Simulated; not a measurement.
# K2O3H6, r2SCAN: a self-consistent calculation at fixed positions

Program: an electronic-structure code (development build), plane waves with its own PAW datasets. The cell is a crystal's, with a point defect. It was generated, and needn't be a real material.

## Input

Lengths are in Å, energies in eV and positions fractional. Keys for the starting density, mixing and convergence are left out.

```yaml
crystal:
  lattice:
    - [0.062771, 4.197154, -0.065495]
    - [4.123952, 0.062771, 0.065161]
    - [1.978346, 2.245568, -7.393195]
  atoms:
    - { symbol: K, position: [0.852701, 0.086128, 0.767877] }
    - { symbol: K, position: [0.185108, 0.866154, 0.25436] }
    - { symbol: O, position: [0.451727, 0.696407, 0.587859] }
    - { symbol: O, position: [0.307008, 0.556654, 0.914145] }
    - { symbol: O, position: [0.541828, 0.304297, 0.39351] }
    - { symbol: H, position: [0.618264, 0.421741, 0.263437] }
    - { symbol: H, position: [0.355281, 0.635963, 0.754576] }
    - { symbol: H, position: [0.511175, 0.498897, 0.002882] }
    - { symbol: H, position: [0.48467, 0.006792, 0.49267] }
    - { symbol: H, position: [0.937655, 0.543343, 0.012565] }
    - { symbol: H, position: [0.484222, 0.489096, 0.50316] }
kpoints:
  mp_grid: { grid: [5, 5, 3], shift: [0.5, 0.5, 0.0] }
magnetization:
  spin_polarized: false
scf:
  occupations: { method: fermi_dirac }
  lower_state_search: "off"
hamiltonian:
  pseudopotentials: { kind: paw }
  xc: r2scan
basis:
  ecutwfc: 500
```

## Result

- Free energy: -4886.1596 eV per cell, -444.1963 eV per atom (its zero depends on the PAW datasets)
- Energy extrapolated to zero smearing: -4886.1593 eV per cell
- Valence electrons: 42
- k-points at the start of the run: 38
- Spin: not polarised

Electrons near each atom are the smooth valence density's integral over a sphere (radii in Å: K 1.40, O 0.95, H 0.66). The spheres may overlap, only waves up to 11 Å⁻¹ are summed, and the values aren't ionic charges.

| Atom | Electrons |
|---|---|
| K 1 | 7.81 |
| K 2 | 7.82 |
| O 3 | 5.83 |
| O 4 | 5.74 |
| O 5 | 5.94 |
| H 6 | 0.98 |
| H 7 | 0.82 |
| H 8 | 0.61 |
| H 9 | 0.67 |
| H 10 | 0.53 |
| H 11 | 0.80 |

Long-wave Fourier components of the smooth valence density, as its integral over the cell times exp(-iG·r), in electrons:

| h k l | d, Å | Re | Im |
|---|---|---|---|
| 0 0 1 | 7.388 | -3.61 | 2.27 |
| 1 0 1 | 4.069 | 2.83 | -1.78 |
| 0 1 0 | 4.003 | -1.49 | 3.66 |
| 1 0 0 | 4.001 | -7.81 | -5.48 |
| 0 1 1 | 3.937 | -1.95 | 0.05 |
| 0 0 2 | 3.694 | -4.27 | 6.44 |
| 1 0 2 | 3.245 | -8.57 | -2.63 |
| 0 1 -1 | 3.212 | -2.12 | 1.83 |
| 1 0 -1 | 3.144 | 11.7 | -3.10 |
| 0 1 2 | 3.112 | -4.06 | -2.08 |
| 1 1 1 | 2.986 | -2.68 | 4.34 |
| 1 -1 0 | 2.895 | -0.84 | 4.29 |
| 1 1 0 | 2.769 | 17.5 | 3.25 |
| 1 1 2 | 2.768 | -16.3 | 4.35 |

This state isn't known to be the ground state.
